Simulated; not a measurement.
# Tm3In, a composed functional +U: a self-consistent calculation at fixed positions

Program: an electronic-structure code (development build), plane waves with its own PAW datasets. The cell is a known structure type with other elements put in, then strained and with its atoms displaced. It was generated, and needn't be a real material.

## Input

Lengths are in Å, energies in eV and positions fractional. Keys for the starting density, mixing and convergence are left out.

```yaml
crystal:
  lattice:
    - [4.756902, 0.026855, -0.036617]
    - [0.026855, 4.77522, -0.038995]
    - [-0.036617, -0.038995, 4.748061]
  atoms:
    - { symbol: Tm, position: [0.980001, 0.47717, 0.508372] }
    - { symbol: Tm, position: [0.520016, 0.981218, 0.495051] }
    - { symbol: Tm, position: [0.496519, 0.505021, 0.986888] }
    - { symbol: In, position: [0.98818, 0.978578, 0.009862] }
kpoints:
  mp_grid: { grid: [4, 4, 4], shift: [0.5, 0.0, 0.5] }
magnetization:
  spin_polarized: false
scf:
  occupations: { method: fermi_dirac }
hamiltonian:
  pseudopotentials: { kind: paw }
  xc:
    exchange: { pbe: { weight: 1.0, kappa: 0.734, mu: 0.148 } }
    correlation: lyp
  hubbard: { projectors: atomic, sites: [{ species: Tm, l: f, u_eff: 6.65 }] }
basis:
  ecutwfc: 420
```

## Result

- Free energy: -43940.7551 eV per cell, -10985.1888 eV per atom (its zero depends on the PAW datasets)
- Energy extrapolated to zero smearing: -43940.5609 eV per cell
- Valence electrons: 82
- k-points at the start of the run: 32
- Spin: not polarised

Electrons near each atom are the smooth valence density's integral over a sphere (radii in Å: Tm 1.40, In 1.40). The spheres may overlap, only waves up to 11 Å⁻¹ are summed, and the values aren't ionic charges.

| Atom | Electrons |
|---|---|
| Tm 1 | 20.96 |
| Tm 2 | 20.96 |
| Tm 3 | 20.96 |
| In 4 | 11.61 |

Eigenvalues of the Hubbard occupation matrices (for one spin):

- Tm 1 4f: 0.36 1.00 1.00 1.00 1.00 1.00 1.00
- Tm 2 4f: 0.35 1.00 1.00 1.00 1.00 1.00 1.00
- Tm 3 4f: 0.35 1.00 1.00 1.00 1.00 1.00 1.00

Long-wave Fourier components of the smooth valence density, as its integral over the cell times exp(-iG·r), in electrons:

| h k l | d, Å | Re | Im |
|---|---|---|---|
| 0 1 0 | 4.774 | -8.98 | 1.52 |
| 1 0 0 | 4.756 | -9.01 | 5.19 |
| 0 0 1 | 4.747 | -9.02 | 1.36 |
| 0 1 -1 | 3.394 | -8.64 | 5.37 |
| 1 1 0 | 3.388 | -7.91 | -2.74 |
| 1 0 -1 | 3.386 | -8.34 | -3.44 |
| 1 -1 0 | 3.351 | -7.86 | 4.70 |
| 0 1 1 | 3.339 | -8.19 | -1.20 |
| 1 0 1 | 3.335 | -8.27 | -4.42 |
| 1 1 -1 | 2.788 | 51.1 | 4.68 |
| 1 -1 1 | 2.739 | 51.0 | -3.02 |
| 1 -1 -1 | 2.737 | 51.0 | -3.94 |
| 1 1 1 | 2.729 | 51.0 | 5.62 |
| 0 2 0 | 2.387 | 45.6 | 7.75 |

This state isn't known to be the ground state.
